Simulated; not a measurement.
# Pd3Nd, PBE +U: a self-consistent calculation at fixed positions

Program: an electronic-structure code (development build), plane waves with its own PAW datasets. The cell matches entry 1523564 of the Crystallography Open Database, at 0.967 times its volume per atom.

## Input

Lengths are in Å, energies in eV and positions fractional. Keys for the starting density, mixing and convergence are left out.

```yaml
crystal:
  lattice:
    - [4.07400002, 0.0, 0.0]
    - [0.0, 4.07400002, 0.0]
    - [0.0, 0.0, 4.07400002]
  atoms:
    - { symbol: Pd, position: [0.0, 0.5, 0.5], spin: 1.0 }
    - { symbol: Pd, position: [0.5, 0.0, 0.5], spin: -1.0 }
    - { symbol: Pd, position: [0.5, 0.5, 0.0], spin: 1.0 }
    - { symbol: Nd, position: [0.0, 0.0, 0.0], spin: -3.0 }
kpoints:
  mp_grid: { grid: [5, 5, 5], shift: [0.0, 0.0, 0.0] }
magnetization:
  spin_polarized: true
scf:
  occupations: { method: gaussian, width: 0.0114 }
hamiltonian:
  pseudopotentials: { kind: paw }
  xc: pbe
  hubbard:
    projectors: atomic
    sites:
      - { species: Nd, l: f, u_eff: 4.21 }
      - { species: Pd, l: d, u_eff: 1.33 }
basis:
  ecutwfc: 420
```

## Result

- Free energy: -28251.0328 eV per cell, -7062.7582 eV per atom (its zero depends on the PAW datasets)
- Energy extrapolated to zero smearing: -28251.0325 eV per cell
- Valence electrons: 68
- k-points at the start of the run: 63 (the crystal's symmetry wasn't imposed)
- Spin: collinear
- Total spin moment of the cell: about -3.0 μB

Electrons near each atom are the smooth valence density's integral over a sphere (radii in Å: Pd 1.40, Nd 1.40). The spheres may overlap, only waves up to 11 Å⁻¹ are summed, and the values aren't ionic charges. The spin moments are the program's own, from other spheres that don't overlap.

| Atom | Electrons | Spin moment, μB |
|---|---|---|
| Pd 1 | 17.46 | 0.01 |
| Pd 2 | 17.46 | 0.01 |
| Pd 3 | 17.46 | 0.01 |
| Nd 4 | 11.75 | -2.98 |

Long-wave Fourier components of the smooth valence density, as its integral over the cell times exp(-iG·r), in electrons:

| h k l | d, Å | Re | Im |
|---|---|---|---|
| 0 0 1 | 4.074 | -5.24 | 0.00 |
| 0 1 0 | 4.074 | -5.24 | 0.00 |
| 1 0 0 | 4.074 | -5.24 | 0.00 |
| 0 1 1 | 2.881 | -5.11 | 0.00 |
| 0 1 -1 | 2.881 | -5.11 | 0.00 |
| 1 0 1 | 2.881 | -5.11 | 0.00 |
| 1 0 -1 | 2.881 | -5.11 | 0.00 |
| 1 1 0 | 2.881 | -5.11 | 0.00 |
| 1 -1 0 | 2.881 | -5.11 | 0.00 |
| 1 1 1 | 2.352 | 32.0 | 0.00 |
| 1 1 -1 | 2.352 | 32.0 | 0.00 |
| 1 -1 1 | 2.352 | 32.0 | 0.00 |
| 1 -1 -1 | 2.352 | 32.0 | 0.00 |
| 0 0 2 | 2.037 | 26.1 | 0.00 |

This state isn't known to be the ground state. An open f shell has many self-consistent states, and a run often ends in a higher one.
